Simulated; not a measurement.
# PtF, BLYP: a self-consistent calculation at fixed positions

Program: an electronic-structure code (development build), plane waves with its own PAW datasets. The cell is a known structure type with other elements put in, at an estimated volume, with no exact symmetry. It was generated, and needn't be a real material.

## Input

Lengths are in Å, energies in eV and positions fractional. Keys for the starting density, mixing and convergence are left out.

```yaml
crystal:
  lattice:
    - [0.00076068, 2.25664204, 2.25030843]
    - [2.26470099, 0.00409479, 2.24697331]
    - [2.26574604, 2.25435298, 0.00304974]
  atoms:
    - { symbol: Pt, position: [0.047475, 0.95063, 0.007199] }
    - { symbol: F, position: [0.467151, 0.462773, 0.581472] }
kpoints:
  mp_grid: { grid: [7, 7, 7], shift: [0.5, 0.0, 0.0] }
magnetization:
  spin_polarized: false
scf:
  occupations: { method: fermi_dirac, width: 0.0104 }
  lower_state_search: "off"
hamiltonian:
  pseudopotentials: { kind: paw }
  xc: blyp
basis:
  ecutwfc: 420
```

## Result

- Free energy: -13355.2459 eV per cell, -6677.6230 eV per atom (its zero depends on the PAW datasets)
- Energy extrapolated to zero smearing: -13355.2455 eV per cell
- Valence electrons: 25
- k-points at the start of the run: 172
- Spin: not polarised

Electrons near each atom are the smooth valence density's integral over a sphere (radii in Å: Pt 1.40, F 0.96). The spheres may overlap, only waves up to 11 Å⁻¹ are summed, and the values aren't ionic charges.

| Atom | Electrons |
|---|---|
| Pt 1 | 16.95 |
| F 2 | 6.77 |

Long-wave Fourier components of the smooth valence density, as its integral over the cell times exp(-iG·r), in electrons:

| h k l | d, Å | Re | Im |
|---|---|---|---|
| 1 1 1 | 2.607 | 4.53 | 0.04 |
| 1 0 0 | 2.606 | 4.19 | -3.75 |
| 0 0 1 | 2.602 | 5.11 | 1.96 |
| 0 1 0 | 2.601 | 4.19 | 1.73 |
| 0 1 1 | 2.265 | 11.9 | 0.88 |
| 1 0 1 | 2.253 | 11.6 | -3.96 |
| 1 1 0 | 2.247 | 11.8 | 1.95 |
| 1 1 2 | 1.598 | 6.50 | -1.94 |
| 1 -1 0 | 1.597 | 6.26 | -2.39 |
| 1 0 -1 | 1.595 | 6.10 | 0.93 |
| 1 2 1 | 1.595 | 6.81 | 1.58 |
| 2 1 1 | 1.593 | 6.71 | -0.91 |
| 0 1 -1 | 1.589 | 5.89 | 3.37 |
| 1 2 2 | 1.365 | 0.29 | 1.34 |

This state isn't known to be the ground state.
